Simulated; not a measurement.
# Ni2O5Br2Sr3, r2SCAN: a self-consistent calculation at fixed positions

Program: an electronic-structure code (development build), plane waves with its own PAW datasets. The cell is a known structure type with other elements put in, then strained and with its atoms displaced. It was generated, and needn't be a real material.

## Input

Lengths are in Å, energies in eV and positions fractional. Keys for the starting density, mixing and convergence are left out.

```yaml
crystal:
  lattice:
    - [0.045662, 3.878606, -0.024428]
    - [3.699134, 0.045662, 0.003734]
    - [1.860587, 2.039409, -11.748344]
  atoms:
    - { symbol: Ni, position: [0.910664, 0.922907, 0.152785] }
    - { symbol: Ni, position: [0.07136, 0.099572, 0.842903] }
    - { symbol: O, position: [0.999973, 0.997279, 0.997491] }
    - { symbol: O, position: [0.428261, 0.917362, 0.171857] }
    - { symbol: O, position: [0.91417, 0.424822, 0.178487] }
    - { symbol: O, position: [0.585782, 0.094134, 0.826228] }
    - { symbol: O, position: [0.093704, 0.578431, 0.822449] }
    - { symbol: Br, position: [0.804816, 0.808628, 0.411738] }
    - { symbol: Br, position: [0.218642, 0.217172, 0.585757] }
    - { symbol: Sr, position: [0.504334, 0.485173, 0.000513] }
    - { symbol: Sr, position: [0.335249, 0.368842, 0.308961] }
    - { symbol: Sr, position: [0.663184, 0.657981, 0.685989] }
kpoints:
  mp_grid: { grid: [5, 5, 2], shift: [0.5, 0.5, 0.0] }
magnetization:
  spin_polarized: false
scf:
  occupations: { method: fermi_dirac }
  lower_state_search: "off"
hamiltonian:
  pseudopotentials: { kind: paw }
  xc: r2scan
basis:
  ecutwfc: 500
```

## Result

- Free energy: -30795.1960 eV per cell, -2566.2663 eV per atom (its zero depends on the PAW datasets)
- Energy extrapolated to zero smearing: -30795.1585 eV per cell
- Valence electrons: 110
- k-points at the start of the run: 26
- Spin: not polarised

Electrons near each atom are the smooth valence density's integral over a sphere (radii in Å: Ni 1.38, O 0.95, Br 1.40, Sr 1.40). The spheres may overlap, only waves up to 11 Å⁻¹ are summed, and the values aren't ionic charges.

| Atom | Electrons |
|---|---|
| Ni 1 | 18.67 |
| Ni 2 | 18.72 |
| O 3 | 5.75 |
| O 4 | 5.73 |
| O 5 | 5.75 |
| O 6 | 5.70 |
| O 7 | 5.76 |
| Br 8 | 6.30 |
| Br 9 | 6.30 |
| Sr 10 | 8.07 |
| Sr 11 | 8.25 |
| Sr 12 | 8.22 |

Long-wave Fourier components of the smooth valence density, as its integral over the cell times exp(-iG·r), in electrons:

| h k l | d, Å | Re | Im |
|---|---|---|---|
| 0 0 1 | 11.737 | 27.4 | 0.15 |
| 0 0 2 | 5.869 | -18.1 | -0.49 |
| 0 0 3 | 3.912 | -26.4 | -0.55 |
| 1 0 1 | 3.834 | 20.7 | 1.89 |
| 1 0 0 | 3.818 | 20.6 | 1.62 |
| 0 1 0 | 3.655 | 18.7 | -1.99 |
| 0 1 1 | 3.652 | 22.7 | -1.78 |
| 1 0 2 | 3.492 | 8.35 | 1.35 |
| 1 0 -1 | 3.457 | 6.54 | 0.51 |
| 0 1 -1 | 3.347 | 5.36 | -1.13 |
| 0 1 2 | 3.341 | 11.3 | -0.68 |
| 1 0 3 | 3.009 | -15.6 | -1.87 |
| 1 0 -2 | 2.971 | -17.6 | -1.39 |
| 0 0 4 | 2.934 | -18.7 | -0.97 |

This state isn't known to be the ground state.
